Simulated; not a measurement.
# N2Ba4H2, PBE: a self-consistent calculation at fixed positions

Program: an electronic-structure code (development build), plane waves with its own PAW datasets. The cell is strained, with displaced atoms. It was generated, and needn't be a real material.

## Input

Lengths are in Å, energies in eV and positions fractional. Keys for the starting density, mixing and convergence are left out.

```yaml
crystal:
  lattice:
    - [6.177402, 3.562916, -0.017417]
    - [-2.066969, 3.576487, 0.019158]
    - [2.028105, 1.207261, 6.977858]
  atoms:
    - { symbol: "N", position: [0.962549, 0.51252, 0.519334] }
    - { symbol: "N", position: [0.472999, 0.943564, 0.598576] }
    - { symbol: Ba, position: [0.28516, 0.51529, 0.70058] }
    - { symbol: Ba, position: [0.730292, 0.988253, 0.736091] }
    - { symbol: Ba, position: [0.228954, 0.89846, 0.282785] }
    - { symbol: Ba, position: [0.702843, 0.596005, 0.320521] }
    - { symbol: H, position: [0.971359, 0.000207, 0.06553] }
    - { symbol: H, position: [0.540626, 0.478237, 0.011071] }
kpoints:
  mp_grid: { grid: [3, 4, 3], shift: [0.5, 0.0, 0.0] }
magnetization:
  spin_polarized: false
scf:
  occupations: { method: fermi_dirac }
  lower_state_search: "off"
hamiltonian:
  pseudopotentials: { kind: paw }
  xc: pbe
basis:
  ecutwfc: 420
```

## Result

- Free energy: -24600.2663 eV per cell, -3075.0333 eV per atom (its zero depends on the PAW datasets)
- Energy extrapolated to zero smearing: -24600.2640 eV per cell
- Valence electrons: 52
- k-points at the start of the run: 19
- Spin: not polarised

Electrons near each atom are the smooth valence density's integral over a sphere (radii in Å: N 1.02, Ba 1.40, H 0.66). The spheres may overlap, only waves up to 11 Å⁻¹ are summed, and the values aren't ionic charges.

| Atom | Electrons |
|---|---|
| N 1 | 4.57 |
| N 2 | 4.84 |
| Ba 3 | 7.60 |
| Ba 4 | 7.49 |
| Ba 5 | 7.39 |
| Ba 6 | 7.44 |
| H 7 | 0.59 |
| H 8 | 0.60 |

Long-wave Fourier components of the smooth valence density, as its integral over the cell times exp(-iG·r), in electrons:

| h k l | d, Å | Re | Im |
|---|---|---|---|
| 0 0 1 | 6.983 | -15.1 | 3.65 |
| 1 0 0 | 6.761 | -3.88 | 0.68 |
| 1 0 1 | 5.881 | -0.33 | -3.97 |
| 1 0 -1 | 4.231 | 0.66 | 3.54 |
| 0 1 0 | 4.131 | -0.33 | 8.91 |
| 1 0 2 | 3.605 | 0.19 | 3.93 |
| 0 1 1 | 3.570 | 6.08 | -1.94 |
| 0 1 -1 | 3.541 | -0.69 | -4.93 |
| 1 -1 0 | 3.531 | -4.40 | 1.62 |
| 1 1 0 | 3.519 | -3.49 | -1.46 |
| 2 0 1 | 3.512 | -6.02 | -0.68 |
| 0 0 2 | 3.492 | -8.11 | -3.76 |
| 1 1 1 | 3.388 | -5.40 | -1.18 |
| 2 0 0 | 3.380 | -6.61 | 0.27 |

This state isn't known to be the ground state.
